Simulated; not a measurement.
# S, a composed functional: a self-consistent calculation at fixed positions

Program: an electronic-structure code (development build), plane waves with its own PAW datasets. The system is an isolated atom, molecule or cluster in a periodic box.

## Input

Lengths are in Å, energies in eV and positions fractional. Keys for the starting density, mixing and convergence are left out.

```yaml
crystal:
  lattice:
    - [9.883452, 0.0, 0.0]
    - [0.0, 9.82913, 0.0]
    - [0.0, 0.0, 11.84679]
  atoms:
    - { symbol: S, position: [0.770438, 0.591373, 0.048441] }
kpoints:
  mp_grid: { grid: [1, 1, 1], shift: [0.0, 0.0, 0.0] }
magnetization:
  spin_polarized: false
scf:
  occupations: { method: fermi_dirac }
  lower_state_search: "off"
hamiltonian:
  pseudopotentials: { kind: paw }
  xc: { exchange: r2scan, correlation: pbe }
basis:
  ecutwfc: 500
```

## Result

- Free energy: -901.5162 eV per cell, -901.5162 eV per atom (its zero depends on the PAW datasets)
- Energy extrapolated to zero smearing: -901.3252 eV per cell
- Valence electrons: 6
- k-points at the start of the run: 1
- Spin: not polarised

Electrons near each atom are the smooth valence density's integral over a sphere (radii in Å: S 1.32). The spheres may overlap, only waves up to 11 Å⁻¹ are summed, and the values aren't ionic charges.

| Atom | Electrons |
|---|---|
| S 1 | 4.71 |

Long-wave Fourier components of the smooth valence density, as its integral over the cell times exp(-iG·r), in electrons:

| h k l | d, Å | Re | Im |
|---|---|---|---|
| 0 0 1 | 11.847 | 5.40 | -1.70 |
| 1 0 0 | 9.883 | 0.71 | 5.47 |
| 0 1 0 | 9.829 | -4.63 | 2.99 |
| 1 0 1 | 7.589 | 2.18 | 4.73 |
| 1 0 -1 | 7.589 | -0.91 | 5.12 |
| 0 1 1 | 7.564 | -3.32 | 4.00 |
| 0 1 -1 | 7.564 | -5.01 | 1.39 |
| 1 1 0 | 6.969 | -3.28 | -3.87 |
| 1 -1 0 | 6.969 | 2.19 | -4.57 |
| 1 1 1 | 6.007 | -4.05 | -2.56 |
| 1 1 -1 | 6.007 | -1.86 | -4.41 |
| 1 -1 1 | 6.007 | 0.67 | -4.74 |
| 1 -1 -1 | 6.007 | 3.26 | -3.50 |
| 0 0 2 | 5.923 | 3.90 | -2.72 |

This state isn't known to be the ground state.
